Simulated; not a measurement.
# KAuSn3, r2SCAN: a self-consistent calculation at fixed positions

Program: an electronic-structure code (development build), plane waves with its own PAW datasets. The cell is a known structure type with other elements put in, at an estimated volume, with no exact symmetry. It was generated, and needn't be a real material.

## Input

Lengths are in Å, energies in eV and positions fractional. Keys for the starting density, mixing and convergence are left out.

```yaml
crystal:
  lattice:
    - [-0.04471624, 4.98530307, 0.04241949]
    - [4.80773809, -0.04471624, -0.00025756]
    - [2.38179738, 2.42313795, -5.48644174]
  atoms:
    - { symbol: K, position: [0.014826, 0.026305, 0.011199] }
    - { symbol: Au, position: [0.413144, 0.356869, 0.250192] }
    - { symbol: Sn, position: [0.601557, 0.610646, 0.810213] }
    - { symbol: Sn, position: [0.259147, 0.716883, 0.517358] }
    - { symbol: Sn, position: [0.769918, 0.184016, 0.531155] }
kpoints:
  mp_grid: { grid: [4, 4, 3], shift: [0.0, 0.0, 0.5] }
magnetization:
  spin_polarized: false
scf:
  occupations: { method: fermi_dirac }
  lower_state_search: "off"
hamiltonian:
  pseudopotentials: { kind: paw }
  xc: r2scan
basis:
  ecutwfc: 500
```

## Result

- Free energy: -32822.4887 eV per cell, -6564.4977 eV per atom (its zero depends on the PAW datasets)
- Energy extrapolated to zero smearing: -32822.4701 eV per cell
- Valence electrons: 70
- k-points at the start of the run: 26
- Spin: not polarised

Electrons near each atom are the smooth valence density's integral over a sphere (radii in Å: K 1.40, Au 1.40, Sn 1.40). The spheres may overlap, only waves up to 11 Å⁻¹ are summed, and the values aren't ionic charges.

| Atom | Electrons |
|---|---|
| K 1 | 7.87 |
| Au 2 | 18.00 |
| Sn 3 | 12.51 |
| Sn 4 | 12.24 |
| Sn 5 | 12.29 |

Long-wave Fourier components of the smooth valence density, as its integral over the cell times exp(-iG·r), in electrons:

| h k l | d, Å | Re | Im |
|---|---|---|---|
| 0 0 1 | 5.507 | -11.3 | -2.58 |
| 1 0 0 | 4.570 | -14.4 | -2.20 |
| 1 0 1 | 4.512 | -12.1 | 6.71 |
| 0 1 0 | 4.406 | -8.99 | -5.46 |
| 0 1 1 | 4.406 | -16.0 | 2.60 |
| 1 -1 0 | 3.492 | 10.4 | 3.51 |
| 1 1 1 | 3.429 | 9.06 | -5.95 |
| 1 0 -1 | 2.980 | 13.3 | -2.23 |
| 1 -1 -1 | 2.965 | 27.9 | 0.27 |
| 1 -1 1 | 2.933 | 16.8 | -11.4 |
| 1 0 2 | 2.932 | 17.8 | -3.79 |
| 1 1 0 | 2.926 | 23.5 | 5.82 |
| 0 1 -1 | 2.918 | 14.3 | -1.06 |
| 0 1 2 | 2.917 | 13.0 | -0.46 |

This state isn't known to be the ground state.
